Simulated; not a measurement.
# Os2O4, r2SCAN: a self-consistent calculation at fixed positions

Program: an electronic-structure code (development build), plane waves with its own PAW datasets. The cell is a known structure type with other elements put in, at an estimated volume. It was generated, and needn't be a real material.

## Input

Lengths are in Å, energies in eV and positions fractional. Keys for the starting density, mixing and convergence are left out.

```yaml
crystal:
  lattice:
    - [4.56186277, 0.0, 0.0]
    - [0.0, 4.56186277, 0.0]
    - [0.0, 0.0, 2.99874814]
  atoms:
    - { symbol: Os, position: [0.0, 0.0, 0.0], spin: 4.0 }
    - { symbol: Os, position: [0.5, 0.5, 0.5], spin: -4.0 }
    - { symbol: O, position: [0.304, 0.304, 0.0] }
    - { symbol: O, position: [0.696, 0.696, 0.0] }
    - { symbol: O, position: [0.804, 0.196, 0.5] }
    - { symbol: O, position: [0.196, 0.804, 0.5] }
kpoints:
  mp_grid: { grid: [4, 4, 6], shift: [0.5, 0.5, 0.5] }
magnetization:
  spin_polarized: true
scf:
  occupations: { method: gaussian, width: 0.0634 }
  lower_state_search: "off"
hamiltonian:
  pseudopotentials: { kind: paw }
  xc: r2scan
basis:
  ecutwfc: 500
```

## Result

- Free energy: -25065.1330 eV per cell, -4177.5222 eV per atom (its zero depends on the PAW datasets)
- Energy extrapolated to zero smearing: -25065.1298 eV per cell
- Valence electrons: 56
- k-points at the start of the run: 18
- Spin: collinear
- Total spin moment of the cell: about 0.0 μB

Electrons near each atom are the smooth valence density's integral over a sphere (radii in Å: Os 1.40, O 0.95). The spheres may overlap, only waves up to 11 Å⁻¹ are summed, and the values aren't ionic charges. The spin moments are the program's own, from other spheres that don't overlap.

| Atom | Electrons | Spin moment, μB |
|---|---|---|
| Os 1 | 15.65 | 0.54 |
| Os 2 | 15.65 | -0.54 |
| O 3 | 5.87 | -0.05 |
| O 4 | 5.87 | -0.05 |
| O 5 | 5.87 | 0.05 |
| O 6 | 5.87 | 0.05 |

Long-wave Fourier components of the smooth valence density, as its integral over the cell times exp(-iG·r), in electrons:

| h k l | d, Å | Re | Im |
|---|---|---|---|
| 1 1 0 | 3.226 | 21.1 | 0.00 |
| 1 -1 0 | 3.226 | 21.1 | 0.00 |
| 0 1 1 | 2.506 | 9.51 | 0.00 |
| 0 1 -1 | 2.506 | 9.51 | 0.00 |
| 1 0 1 | 2.506 | 9.51 | 0.00 |
| 1 0 -1 | 2.506 | 9.51 | 0.00 |
| 0 2 0 | 2.281 | 1.90 | 0.00 |
| 2 0 0 | 2.281 | 1.90 | 0.00 |
| 1 1 1 | 2.196 | -12.0 | 0.00 |
| 1 1 -1 | 2.196 | -12.0 | 0.00 |
| 1 -1 1 | 2.196 | 12.0 | 0.00 |
| 1 -1 -1 | 2.196 | 12.0 | 0.00 |
| 1 2 0 | 2.040 | 7.40 | 0.00 |
| 1 -2 0 | 2.040 | -7.40 | 0.00 |

This state isn't known to be the ground state.
